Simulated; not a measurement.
# PdH3Dy, PBE: a self-consistent calculation at fixed positions

Program: an electronic-structure code (development build), plane waves with its own PAW datasets. The cell is a known structure type with other elements put in, at an estimated volume. It was generated, and needn't be a real material.

## Input

Lengths are in Å, energies in eV and positions fractional. Keys for the starting density, mixing and convergence are left out.

```yaml
crystal:
  lattice:
    - [3.63389037, 0.0, 0.0]
    - [0.0, 3.63389037, 0.0]
    - [0.0, 0.0, 3.63389037]
  atoms:
    - { symbol: Pd, position: [0.0, 0.0, 0.0], spin: 1.0 }
    - { symbol: H, position: [0.5, 0.0, 0.0], spin: 0.0 }
    - { symbol: H, position: [0.0, 0.5, 0.0], spin: 0.0 }
    - { symbol: H, position: [0.0, 0.0, 0.5], spin: 0.0 }
    - { symbol: Dy, position: [0.5, 0.5, 0.5], spin: -5.0 }
kpoints:
  mp_grid: { grid: [5, 5, 5], shift: [0.0, 0.0, 0.0] }
magnetization:
  spin_polarized: true
scf:
  occupations: { method: cold, width: 0.0135 }
hamiltonian:
  pseudopotentials: { kind: paw }
  xc: pbe
basis:
  ecutwfc: 420
```

## Result

- Free energy: -17628.0771 eV per cell, -3525.6154 eV per atom (its zero depends on the PAW datasets)
- Energy extrapolated to zero smearing: -17628.0771 eV per cell
- Valence electrons: 41
- k-points at the start of the run: 63 (the crystal's symmetry wasn't imposed)
- Spin: collinear
- Total spin moment of the cell: about -4.9 μB

Electrons near each atom are the smooth valence density's integral over a sphere (radii in Å: Pd 1.40, H 0.66, Dy 1.40). The spheres may overlap, only waves up to 11 Å⁻¹ are summed, and the values aren't ionic charges. The spin moments are the program's own, from other spheres that don't overlap.

| Atom | Electrons | Spin moment, μB |
|---|---|---|
| Pd 1 | 17.79 | -0.09 |
| H 2 | 0.68 | 0.00 |
| H 3 | 0.68 | 0.00 |
| H 4 | 0.68 | 0.00 |
| Dy 5 | 17.86 | -4.53 |

Long-wave Fourier components of the smooth valence density, as its integral over the cell times exp(-iG·r), in electrons:

| h k l | d, Å | Re | Im |
|---|---|---|---|
| 0 0 1 | 3.634 | -0.20 | 0.00 |
| 0 1 0 | 3.634 | -0.20 | 0.00 |
| 1 0 0 | 3.634 | -0.20 | 0.00 |
| 0 1 1 | 2.570 | 20.7 | 0.00 |
| 0 1 -1 | 2.570 | 20.7 | 0.00 |
| 1 0 1 | 2.570 | 20.7 | 0.00 |
| 1 0 -1 | 2.570 | 20.7 | 0.00 |
| 1 1 0 | 2.570 | 20.7 | 0.00 |
| 1 -1 0 | 2.570 | 20.7 | 0.00 |
| 1 1 1 | 2.098 | -2.69 | 0.00 |
| 1 1 -1 | 2.098 | -2.69 | 0.00 |
| 1 -1 1 | 2.098 | -2.69 | 0.00 |
| 1 -1 -1 | 2.098 | -2.69 | 0.00 |
| 0 0 2 | 1.817 | 14.9 | 0.00 |

This state isn't known to be the ground state. An open f shell has many self-consistent states, and a run often ends in a higher one.
